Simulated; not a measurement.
# LaSn3, PBEsol: a self-consistent calculation at fixed positions

Program: an electronic-structure code (development build), plane waves with its own PAW datasets. The cell is a known structure type with other elements put in, then strained and with its atoms displaced. It was generated, and needn't be a real material.

## Input

Lengths are in Å, energies in eV and positions fractional. Keys for the starting density, mixing and convergence are left out.

```yaml
crystal:
  lattice:
    - [5.006947, -0.051025, 0.005195]
    - [-0.051025, 4.771416, 0.019403]
    - [0.005195, 0.019403, 4.755662]
  atoms:
    - { symbol: La, position: [0.004371, 0.033587, 0.011227] }
    - { symbol: Sn, position: [0.987676, 0.51466, 0.501657] }
    - { symbol: Sn, position: [0.485805, 0.967155, 0.490235] }
    - { symbol: Sn, position: [0.531385, 0.525769, 0.998124] }
kpoints:
  mp_grid: { grid: [4, 4, 4], shift: [0.0, 0.0, 0.0] }
magnetization:
  spin_polarized: false
scf:
  occupations: { method: gaussian, width: 0.055 }
  lower_state_search: "off"
hamiltonian:
  pseudopotentials: { kind: paw }
  xc: pbesol
basis:
  ecutwfc: 420
```

## Result

- Free energy: -24012.8622 eV per cell, -6003.2155 eV per atom (its zero depends on the PAW datasets)
- Energy extrapolated to zero smearing: -24012.8599 eV per cell
- Valence electrons: 53
- k-points at the start of the run: 36
- Spin: not polarised

Electrons near each atom are the smooth valence density's integral over a sphere (radii in Å: La 1.40, Sn 1.40). The spheres may overlap, only waves up to 11 Å⁻¹ are summed, and the values aren't ionic charges.

| Atom | Electrons |
|---|---|
| La 1 | 8.23 |
| Sn 2 | 12.21 |
| Sn 3 | 12.19 |
| Sn 4 | 12.20 |

Long-wave Fourier components of the smooth valence density, as the integral over the cell of the density times exp(-iG·r), in electrons:

| h k l | d, Å | Re | Im |
|---|---|---|---|
| 1 0 0 | 5.006 | -3.65 | 1.86 |
| 0 1 0 | 4.771 | -4.14 | 3.52 |
| 0 0 1 | 4.755 | -3.93 | -0.93 |
| 1 -1 0 | 3.490 | -4.10 | 0.11 |
| 1 0 1 | 3.452 | -4.18 | 1.96 |
| 1 0 -1 | 3.444 | -3.99 | 1.57 |
| 1 1 0 | 3.418 | -4.54 | -6.80 |
| 0 1 1 | 3.382 | -4.05 | -3.27 |
| 0 1 -1 | 3.354 | -4.09 | -1.12 |
| 1 -1 -1 | 2.820 | 26.2 | 0.54 |
| 1 -1 1 | 2.808 | 26.3 | 1.00 |
| 1 1 1 | 2.785 | 25.1 | -1.16 |
| 1 1 -1 | 2.766 | 25.2 | -1.58 |
| 2 0 0 | 2.503 | 22.5 | -0.48 |

This state isn't known to be the ground state.
